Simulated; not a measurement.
# MgCNi3, PBE +U with spin-orbit coupling: a self-consistent calculation at fixed positions

Program: an electronic-structure code (development build), plane waves with its own PAW datasets. The cell is strained, with displaced atoms. It was generated, and needn't be a real material.

## Input

Lengths are in Å, energies in eV and positions fractional. Keys for the starting density, mixing and convergence are left out.

```yaml
crystal:
  lattice:
    - [3.784297, 0.089403, -0.0283]
    - [0.089403, 3.91271, 0.039333]
    - [-0.0283, 0.039333, 3.711412]
  atoms:
    - { symbol: Mg, position: [0.974672, 0.026301, 0.009348] }
    - { symbol: C, position: [0.538734, 0.471327, 0.458382] }
    - { symbol: Ni, position: [0.006662, 0.531067, 0.525992], spin: 2, spin_axis: [0.99969, 0.02362, -0.00748] }
    - { symbol: Ni, position: [0.506296, 0.039199, 0.490355], spin: 2, spin_axis: [0.99969, 0.02362, -0.00748] }
    - { symbol: Ni, position: [0.457003, 0.471602, 0.992472], spin: 2, spin_axis: [0.99969, 0.02362, -0.00748] }
kpoints:
  mp_grid: { grid: [5, 5, 5], shift: [0.0, 0.0, 0.0] }
magnetization:
  noncollinear: true
  spin_orbit: true
scf:
  occupations: { method: cold, width: 0.1521 }
hamiltonian:
  pseudopotentials: { kind: paw_fr }
  xc: pbe
  hubbard:
    projectors: all-electron-ortho-atomic
    sites: [{ species: Ni, l: d, u_eff: 6.11 }]
basis:
  ecutwfc: 420
```

## Result

- Free energy: -19686.4831 eV per cell, -3937.2966 eV per atom (its zero depends on the PAW datasets)
- Energy extrapolated to zero smearing: -19686.4842 eV per cell
- Valence electrons: 68
- k-points at the start of the run: 125
- Spin: spinor wavefunctions, with every site's spin moment under 0.01 μB

Electrons near each atom are the smooth valence density's integral over a sphere (radii in Å: Mg 1.40, C 1.06, Ni 1.38). The spheres may overlap, only waves up to 11 Å⁻¹ are summed, and the values aren't ionic charges.

| Atom | Electrons |
|---|---|
| Mg 1 | 9.22 |
| C 2 | 4.29 |
| Ni 3 | 18.28 |
| Ni 4 | 18.37 |
| Ni 5 | 18.43 |

Eigenvalues of the Hubbard occupation matrices (spin and orbital together):

- Ni 3 3d: 0.81 0.81 0.89 0.89 0.91 0.91 0.96 0.96 0.96 0.96
- Ni 4 3d: 0.81 0.81 0.89 0.89 0.91 0.91 0.96 0.96 0.96 0.96
- Ni 5 3d: 0.81 0.81 0.88 0.88 0.90 0.90 0.96 0.96 0.96 0.96

Long-wave Fourier components of the smooth valence density, as its integral over the cell times exp(-iG·r), in electrons:

| h k l | d, Å | Re | Im |
|---|---|---|---|
| 0 1 0 | 3.909 | -10.1 | -5.31 |
| 1 0 0 | 3.781 | -9.46 | -2.12 |
| 0 0 1 | 3.711 | -9.63 | 1.05 |
| 1 1 0 | 2.783 | -4.69 | 12.4 |
| 0 1 1 | 2.720 | -4.88 | -5.68 |
| 1 0 -1 | 2.670 | -4.29 | -5.29 |
| 0 1 -1 | 2.663 | -3.53 | 0.91 |
| 1 -1 0 | 2.656 | -4.35 | -2.17 |
| 1 0 1 | 2.628 | -3.33 | -0.41 |
| 1 1 1 | 2.230 | 36.5 | -2.31 |
| 1 1 -1 | 2.223 | 37.3 | 0.52 |
| 1 -1 -1 | 2.187 | 37.7 | 8.89 |
| 1 -1 1 | 2.134 | 37.2 | 6.17 |
| 0 2 0 | 1.954 | 34.7 | -6.69 |

This state isn't known to be the ground state.
